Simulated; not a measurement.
# O4V2, PBE: a self-consistent calculation at fixed positions

Program: an electronic-structure code (development build), plane waves with its own PAW datasets. The cell is a known structure type with other elements put in, at an estimated volume. It was generated, and needn't be a real material.

## Input

Lengths are in Å, energies in eV and positions fractional. Keys for the starting density, mixing and convergence are left out.

```yaml
crystal:
  lattice:
    - [4.519874, 0.0, 0.0]
    - [0.0, 4.519874, 0.0]
    - [0.0, 0.0, 3.111252]
  atoms:
    - { symbol: O, position: [0.307, 0.307, 0.0], spin: 0.0 }
    - { symbol: O, position: [0.193, 0.807, 0.5], spin: 0.0 }
    - { symbol: O, position: [0.693, 0.693, 0.0], spin: 0.0 }
    - { symbol: O, position: [0.807, 0.193, 0.5], spin: 0.0 }
    - { symbol: V, position: [0.0, 0.0, 0.0], spin: 2.0 }
    - { symbol: V, position: [0.5, 0.5, 0.5], spin: -2.0 }
kpoints:
  mp_grid: { grid: [4, 4, 6], shift: [0.5, 0.5, 0.0] }
magnetization:
  spin_polarized: true
scf:
  occupations: { method: fermi_dirac }
hamiltonian:
  pseudopotentials: { kind: paw }
  xc: pbe
basis:
  ecutwfc: 420
```

## Result

- Free energy: -8098.3294 eV per cell, -1349.7216 eV per atom (its zero depends on the PAW datasets)
- Energy extrapolated to zero smearing: -8098.2440 eV per cell
- Valence electrons: 50
- k-points at the start of the run: 24
- Spin: collinear
- Total spin moment of the cell: about -2.0 μB

Electrons near each atom are the smooth valence density's integral over a sphere (radii in Å: O 0.95, V 1.40). The spheres may overlap, only waves up to 11 Å⁻¹ are summed, and the values aren't ionic charges. The spin moments are the program's own, from other spheres that don't overlap.

| Atom | Electrons | Spin moment, μB |
|---|---|---|
| O 1 | 5.69 | 0.08 |
| O 2 | 5.69 | 0.08 |
| O 3 | 5.69 | 0.08 |
| O 4 | 5.69 | 0.08 |
| V 5 | 12.87 | -0.90 |
| V 6 | 12.87 | -0.90 |

Long-wave Fourier components of the smooth valence density, as its integral over the cell times exp(-iG·r), in electrons:

| h k l | d, Å | Re | Im |
|---|---|---|---|
| 1 1 0 | 3.196 | 19.2 | 0.00 |
| 1 -1 0 | 3.196 | 19.2 | 0.00 |
| 0 1 1 | 2.563 | 8.89 | 0.00 |
| 0 1 -1 | 2.563 | 8.89 | 0.00 |
| 1 0 1 | 2.563 | 8.89 | 0.00 |
| 1 0 -1 | 2.563 | 8.89 | 0.00 |
| 0 2 0 | 2.260 | 2.42 | 0.00 |
| 2 0 0 | 2.260 | 2.42 | 0.00 |
| 1 1 1 | 2.229 | -12.1 | 0.00 |
| 1 1 -1 | 2.229 | -12.1 | 0.00 |
| 1 -1 1 | 2.229 | 12.1 | 0.00 |
| 1 -1 -1 | 2.229 | 12.1 | 0.00 |
| 1 2 0 | 2.021 | 7.54 | 0.00 |
| 1 -2 0 | 2.021 | -7.54 | 0.00 |

This state isn't known to be the ground state.
